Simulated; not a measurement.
# K2CoN2, B3LYP: a self-consistent calculation at fixed positions

Program: an electronic-structure code (development build), plane waves with its own PAW datasets. The cell is a known structure type with other elements put in, then strained and with its atoms displaced. It was generated, and needn't be a real material.

## Input

Lengths are in Å, energies in eV and positions fractional. Keys for the starting density, mixing and convergence are left out.

```yaml
crystal:
  lattice:
    - [-0.002819, 3.91598, -0.01989]
    - [4.046457, -0.002819, 0.019566]
    - [1.990044, 1.988881, -6.511019]
  atoms:
    - { symbol: K, position: [0.641152, 0.662648, 0.708314] }
    - { symbol: K, position: [0.388061, 0.366843, 0.307249] }
    - { symbol: Co, position: [0.997636, 0.021432, 0.002712], spin: 3.0 }
    - { symbol: "N", position: [0.869473, 0.867753, 0.257809] }
    - { symbol: "N", position: [0.083784, 0.167091, 0.730266] }
kpoints:
  mp_grid: { grid: [5, 5, 3], shift: [0, 0, 0] }
magnetization:
  spin_polarized: true
scf:
  occupations: { method: fermi_dirac }
hamiltonian:
  pseudopotentials: { kind: paw }
  xc: b3lyp
basis:
  ecutwfc: 420
```

## Result

- Free energy: -8988.3842 eV per cell, -1797.6768 eV per atom (its zero depends on the PAW datasets)
- Energy extrapolated to zero smearing: -8988.3841 eV per cell
- Valence electrons: 45
- k-points at the start of the run: 38
- Spin: collinear
- Total spin moment of the cell: about 1.0 μB

Electrons near each atom are the smooth valence density's integral over a sphere (radii in Å: K 1.40, Co 1.39, N 1.02). The spheres may overlap, only waves up to 11 Å⁻¹ are summed, and the values aren't ionic charges. The spin moments are the program's own, from other spheres that don't overlap.

| Atom | Electrons | Spin moment, μB |
|---|---|---|
| K 1 | 7.88 | -0.02 |
| K 2 | 7.89 | 0.01 |
| Co 3 | 17.48 | 1.38 |
| N 4 | 4.80 | 0.24 |
| N 5 | 4.64 | -0.70 |

Long-wave Fourier components of the smooth valence density, as its integral over the cell times exp(-iG·r), in electrons:

| h k l | d, Å | Re | Im |
|---|---|---|---|
| 0 0 1 | 6.510 | 10.2 | -0.15 |
| 0 1 0 | 3.875 | 11.2 | -1.69 |
| 0 1 1 | 3.853 | 12.8 | -1.55 |
| 1 0 1 | 3.760 | 12.6 | 1.54 |
| 1 0 0 | 3.740 | 11.6 | 1.91 |
| 0 0 2 | 3.255 | -3.01 | -0.14 |
| 0 1 -1 | 2.974 | 16.1 | -0.99 |
| 0 1 2 | 2.945 | 16.6 | -3.74 |
| 1 0 2 | 2.922 | 16.2 | -3.41 |
| 1 0 -1 | 2.893 | 16.4 | -0.49 |
| 1 -1 0 | 2.816 | 27.5 | 3.43 |
| 1 1 1 | 2.812 | 27.6 | -3.28 |
| 1 -1 1 | 2.598 | 5.56 | 1.06 |
| 1 1 2 | 2.582 | 6.70 | -0.81 |

This state isn't known to be the ground state. A hybrid can settle in a wrong state on a partly filled d or f shell, so these values are doubtful.
